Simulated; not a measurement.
# V2O4, PBEsol: a self-consistent calculation at fixed positions

Program: an electronic-structure code (development build), plane waves with its own PAW datasets. The cell is a known structure type with other elements put in, at an estimated volume. It was generated, and needn't be a real material.

## Input

Lengths are in Å, energies in eV and positions fractional. Keys for the starting density, mixing and convergence are left out.

```yaml
crystal:
  lattice:
    - [4.58960277, 0.0, 0.0]
    - [0.0, 4.58960277, 0.0]
    - [0.0, 0.0, 3.01698308]
  atoms:
    - { symbol: V, position: [0.0, 0.0, 0.0], spin: 1.0 }
    - { symbol: V, position: [0.5, 0.5, 0.5], spin: 1.0 }
    - { symbol: O, position: [0.304, 0.304, 0.0] }
    - { symbol: O, position: [0.696, 0.696, 0.0] }
    - { symbol: O, position: [0.804, 0.196, 0.5] }
    - { symbol: O, position: [0.196, 0.804, 0.5] }
kpoints:
  mp_grid: { grid: [4, 4, 6], shift: [0.0, 0.0, 0.0] }
magnetization:
  spin_polarized: true
scf:
  occupations: { method: fermi_dirac }
hamiltonian:
  pseudopotentials: { kind: paw }
  xc: pbesol
basis:
  ecutwfc: 420
```

## Result

- Free energy: -8017.8421 eV per cell, -1336.3070 eV per atom (its zero depends on the PAW datasets)
- Energy extrapolated to zero smearing: -8017.7665 eV per cell
- Valence electrons: 50
- k-points at the start of the run: 24
- Spin: collinear
- Total spin moment of the cell: about 2.0 μB

Electrons near each atom are the smooth valence density's integral over a sphere (radii in Å: V 1.40, O 0.95). The spheres may overlap, only waves up to 11 Å⁻¹ are summed, and the values aren't ionic charges. The spin moments are the program's own, from other spheres that don't overlap.

| Atom | Electrons | Spin moment, μB |
|---|---|---|
| V 1 | 12.94 | 0.88 |
| V 2 | 12.94 | 0.88 |
| O 3 | 5.67 | -0.07 |
| O 4 | 5.67 | -0.07 |
| O 5 | 5.67 | -0.07 |
| O 6 | 5.67 | -0.07 |

Long-wave Fourier components of the smooth valence density, as its integral over the cell times exp(-iG·r), in electrons:

| h k l | d, Å | Re | Im |
|---|---|---|---|
| 1 1 0 | 3.245 | 19.2 | 0.00 |
| 1 -1 0 | 3.245 | 19.2 | 0.00 |
| 0 1 1 | 2.521 | 9.07 | 0.00 |
| 0 1 -1 | 2.521 | 9.07 | 0.00 |
| 1 0 1 | 2.521 | 9.07 | 0.00 |
| 1 0 -1 | 2.521 | 9.07 | 0.00 |
| 0 2 0 | 2.295 | 2.12 | 0.00 |
| 2 0 0 | 2.295 | 2.12 | 0.00 |
| 1 1 1 | 2.210 | -12.1 | 0.00 |
| 1 1 -1 | 2.210 | -12.1 | 0.00 |
| 1 -1 1 | 2.210 | 12.1 | 0.00 |
| 1 -1 -1 | 2.210 | 12.1 | 0.00 |
| 1 2 0 | 2.053 | 7.36 | 0.00 |
| 1 -2 0 | 2.053 | -7.36 | 0.00 |

This state isn't known to be the ground state.
